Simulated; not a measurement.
# K2NaAlF6, PBE: a self-consistent calculation at fixed positions

Program: an electronic-structure code (development build), plane waves with its own PAW datasets. The cell is strained, with displaced atoms. It was generated, and needn't be a real material. It carries a charge of -1 e.

## Input

Lengths are in Å, energies in eV and positions fractional. Keys for the starting density, mixing and convergence are left out.

```yaml
crystal:
  lattice:
    - [-0.009677, 3.981123, 3.98651]
    - [3.972825, -0.010507, 3.98734]
    - [3.971042, 3.98017, -0.008724]
  atoms:
    - { symbol: K, position: [0.256939, 0.256295, 0.266245] }
    - { symbol: K, position: [0.746707, 0.767186, 0.733975] }
    - { symbol: Na, position: [0.493864, 0.50478, 0.506204] }
    - { symbol: Al, position: [0.984137, 0.982351, 0.026325] }
    - { symbol: F, position: [0.75173, 0.22945, 0.22166] }
    - { symbol: F, position: [0.219852, 0.787601, 0.230087] }
    - { symbol: F, position: [0.228266, 0.756201, 0.79038] }
    - { symbol: F, position: [0.774732, 0.214792, 0.79263] }
    - { symbol: F, position: [0.216685, 0.187554, 0.804402] }
    - { symbol: F, position: [0.797599, 0.75586, 0.220016] }
kpoints:
  mp_grid: { grid: [4, 4, 4], shift: [0.0, 0.5, 0.5] }
magnetization:
  spin_polarized: false
scf:
  occupations: { method: gaussian, width: 0.0122 }
  lower_state_search: "off"
hamiltonian:
  pseudopotentials: { kind: paw }
  xc: pbe
total_charge: -1
basis:
  ecutwfc: 420
```

## Result

- Free energy: -9952.8339 eV per cell, -995.2834 eV per atom (its zero depends on the PAW datasets)
- Energy extrapolated to zero smearing: -9952.8339 eV per cell
- Valence electrons: 73
- k-points at the start of the run: 32
- Spin: not polarised

Electrons near each atom are the smooth valence density's integral over a sphere (radii in Å: K 1.40, Na 1.40, Al 1.40, F 0.96). The spheres may overlap, only waves up to 11 Å⁻¹ are summed, and the values aren't ionic charges.

| Atom | Electrons |
|---|---|
| K 1 | 7.94 |
| K 2 | 7.93 |
| Na 3 | 8.67 |
| Al 4 | 5.96 |
| F 5 | 6.81 |
| F 6 | 6.81 |
| F 7 | 6.80 |
| F 8 | 6.81 |
| F 9 | 6.82 |
| F 10 | 6.85 |

Long-wave Fourier components of the smooth valence density, as the integral over the cell of the density times exp(-iG·r), in electrons:

| h k l | d, Å | Re | Im |
|---|---|---|---|
| 0 1 0 | 4.606 | 0.76 | 0.82 |
| 1 0 0 | 4.605 | -0.43 | -0.24 |
| 0 0 1 | 4.603 | 0.84 | -0.41 |
| 1 1 1 | 4.590 | 2.19 | 0.40 |
| 1 1 0 | 3.991 | 9.62 | 1.31 |
| 1 0 1 | 3.986 | 8.99 | -0.48 |
| 0 1 1 | 3.977 | 8.71 | 0.54 |
| 0 1 -1 | 2.824 | 7.88 | -2.67 |
| 1 0 -1 | 2.820 | 7.44 | 0.11 |
| 1 -1 0 | 2.819 | 6.29 | -1.74 |
| 2 1 1 | 2.817 | 6.91 | 0.92 |
| 1 2 1 | 2.814 | 7.17 | -6.00 |
| 1 1 2 | 2.811 | 7.07 | -0.49 |
| 1 1 -1 | 2.408 | -7.07 | -1.16 |

This state isn't known to be the ground state.
